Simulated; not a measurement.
# Yb4Mg4Pd4, r2SCAN: a self-consistent calculation at fixed positions

Program: an electronic-structure code (development build), plane waves with its own PAW datasets. The cell matches entry 1536953 of the Crystallography Open Database, at 0.993 times its volume per atom.

## Input

Lengths are in Å, energies in eV and positions fractional. Keys for the starting density, mixing and convergence are left out.

```yaml
crystal:
  lattice:
    - [7.277523, 0.0, 0.0]
    - [0.0, 4.233415, 0.0]
    - [0.0, 0.0, 8.485787]
  atoms:
    - { symbol: Yb, position: [0.03129, 0.25, 0.67482] }
    - { symbol: Yb, position: [0.46871, 0.75, 0.17482] }
    - { symbol: Yb, position: [0.53129, 0.25, 0.82518] }
    - { symbol: Yb, position: [0.96871, 0.75, 0.32518] }
    - { symbol: Mg, position: [0.1393, 0.25, 0.0612] }
    - { symbol: Mg, position: [0.3607, 0.75, 0.5612] }
    - { symbol: Mg, position: [0.6393, 0.25, 0.4388] }
    - { symbol: Mg, position: [0.8607, 0.75, 0.9388] }
    - { symbol: Pd, position: [0.26713, 0.25, 0.37288] }
    - { symbol: Pd, position: [0.23287, 0.75, 0.87288] }
    - { symbol: Pd, position: [0.76713, 0.25, 0.12712] }
    - { symbol: Pd, position: [0.73287, 0.75, 0.62712] }
kpoints:
  mp_grid: { grid: [3, 4, 2], shift: [0.0, 0.5, 0.0] }
magnetization:
  spin_polarized: false
scf:
  occupations: { method: fermi_dirac, width: 0.0361 }
  lower_state_search: standard
hamiltonian:
  pseudopotentials: { kind: paw }
  xc: r2scan
basis:
  ecutwfc: 500
```

## Result

- Free energy: -90880.0350 eV per cell, -7573.3362 eV per atom (its zero depends on the PAW datasets)
- Energy extrapolated to zero smearing: -90880.0090 eV per cell
- Valence electrons: 208
- k-points at the start of the run: 8
- Spin: not polarised

Electrons near each atom are the smooth valence density's integral over a sphere (radii in Å: Yb 1.40, Mg 1.40, Pd 1.40). The spheres may overlap, only waves up to 11 Å⁻¹ are summed, and the values aren't ionic charges.

| Atom | Electrons |
|---|---|
| Yb 1 | 22.01 |
| Yb 2 | 22.01 |
| Yb 3 | 22.01 |
| Yb 4 | 22.01 |
| Mg 5 | 9.05 |
| Mg 6 | 9.05 |
| Mg 7 | 9.05 |
| Mg 8 | 9.05 |
| Pd 9 | 17.37 |
| Pd 10 | 17.37 |
| Pd 11 | 17.37 |
| Pd 12 | 17.37 |

Long-wave Fourier components of the smooth valence density, as its integral over the cell times exp(-iG·r), in electrons:

| h k l | d, Å | Re | Im |
|---|---|---|---|
| 1 0 1 | 5.524 | -11.8 | 0.00 |
| 1 0 -1 | 5.524 | -11.8 | 0.00 |
| 0 0 2 | 4.243 | -23.5 | 0.00 |
| 0 1 1 | 3.788 | 14.9 | 0.00 |
| 0 1 -1 | 3.788 | -14.9 | 0.00 |
| 1 0 2 | 3.665 | 25.3 | 0.00 |
| 1 0 -2 | 3.665 | -25.3 | 0.00 |
| 2 0 0 | 3.639 | 9.36 | 0.00 |
| 1 1 1 | 3.360 | 20.2 | 0.00 |
| 1 1 -1 | 3.360 | 20.2 | 0.00 |
| 1 -1 1 | 3.360 | -20.2 | 0.00 |
| 1 -1 -1 | 3.360 | -20.2 | 0.00 |
| 2 0 1 | 3.344 | 20.6 | 0.00 |
| 2 0 -1 | 3.344 | -20.6 | 0.00 |

This state isn't known to be the ground state.
